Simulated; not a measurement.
# H2Te6, r2SCAN: a self-consistent calculation at fixed positions

Program: an electronic-structure code (development build), plane waves with its own PAW datasets. The cell is a known structure type with other elements put in, at an estimated volume, with no exact symmetry. It was generated, and needn't be a real material.

## Input

Lengths are in Å, energies in eV and positions fractional. Keys for the starting density, mixing and convergence are left out.

```yaml
crystal:
  lattice:
    - [3.29052663, 5.70313805, 0.00271828]
    - [-3.3025797, 5.71009676, -0.00872311]
    - [0.01047843, -0.00317553, 6.04413882]
  atoms:
    - { symbol: H, position: [0.97083, 0.013205, 0.979976] }
    - { symbol: H, position: [0.025318, 0.001148, 0.520833] }
    - { symbol: Te, position: [0.310178, 0.682001, 0.249559] }
    - { symbol: Te, position: [0.34496, 0.993043, 0.765719] }
    - { symbol: Te, position: [0.003973, 0.31835, 0.243474] }
    - { symbol: Te, position: [0.679137, 0.305732, 0.743107] }
    - { symbol: Te, position: [0.692069, 0.982865, 0.256112] }
    - { symbol: Te, position: [0.999733, 0.677324, 0.737433] }
kpoints:
  mp_grid: { grid: [3, 3, 3], shift: [0.0, 0.0, 0.0] }
magnetization:
  spin_polarized: false
scf:
  occupations: { method: tetrahedron }
  lower_state_search: "off"
hamiltonian:
  pseudopotentials: { kind: paw }
  xc: r2scan
basis:
  ecutwfc: 500
```

## Result

- Free energy: -41993.0962 eV per cell, -5249.1370 eV per atom (its zero depends on the PAW datasets)
- Valence electrons: 98
- k-points at the start of the run: 14
- Spin: not polarised

Electrons near each atom are the smooth valence density's integral over a sphere (radii in Å: H 0.66, Te 1.40). The spheres may overlap, only waves up to 11 Å⁻¹ are summed, and the values aren't ionic charges.

| Atom | Electrons |
|---|---|
| H 1 | 0.47 |
| H 2 | 0.46 |
| Te 3 | 13.79 |
| Te 4 | 13.78 |
| Te 5 | 13.79 |
| Te 6 | 13.79 |
| Te 7 | 13.79 |
| Te 8 | 13.79 |

Long-wave Fourier components of the smooth valence density, as its integral over the cell times exp(-iG·r), in electrons:

| h k l | d, Å | Re | Im |
|---|---|---|---|
| 0 0 1 | 6.044 | -0.25 | 0.11 |
| 0 1 0 | 5.714 | 6.76 | 1.40 |
| 1 1 0 | 5.707 | 3.45 | 2.37 |
| 1 0 0 | 5.704 | 5.44 | 0.78 |
| 0 1 -1 | 4.160 | -0.22 | -1.59 |
| 1 0 1 | 4.153 | -1.91 | -4.54 |
| 1 1 -1 | 4.152 | 0.50 | -1.80 |
| 1 1 1 | 4.147 | -1.83 | -3.17 |
| 0 1 1 | 4.145 | 2.35 | -0.03 |
| 1 0 -1 | 4.143 | 0.45 | 1.31 |
| 1 2 0 | 3.298 | -28.7 | -1.45 |
| 1 -1 0 | 3.296 | -29.5 | 2.02 |
| 2 1 0 | 3.292 | -27.0 | 0.88 |
| 0 0 2 | 3.022 | -54.6 | -0.55 |

This state isn't known to be the ground state.
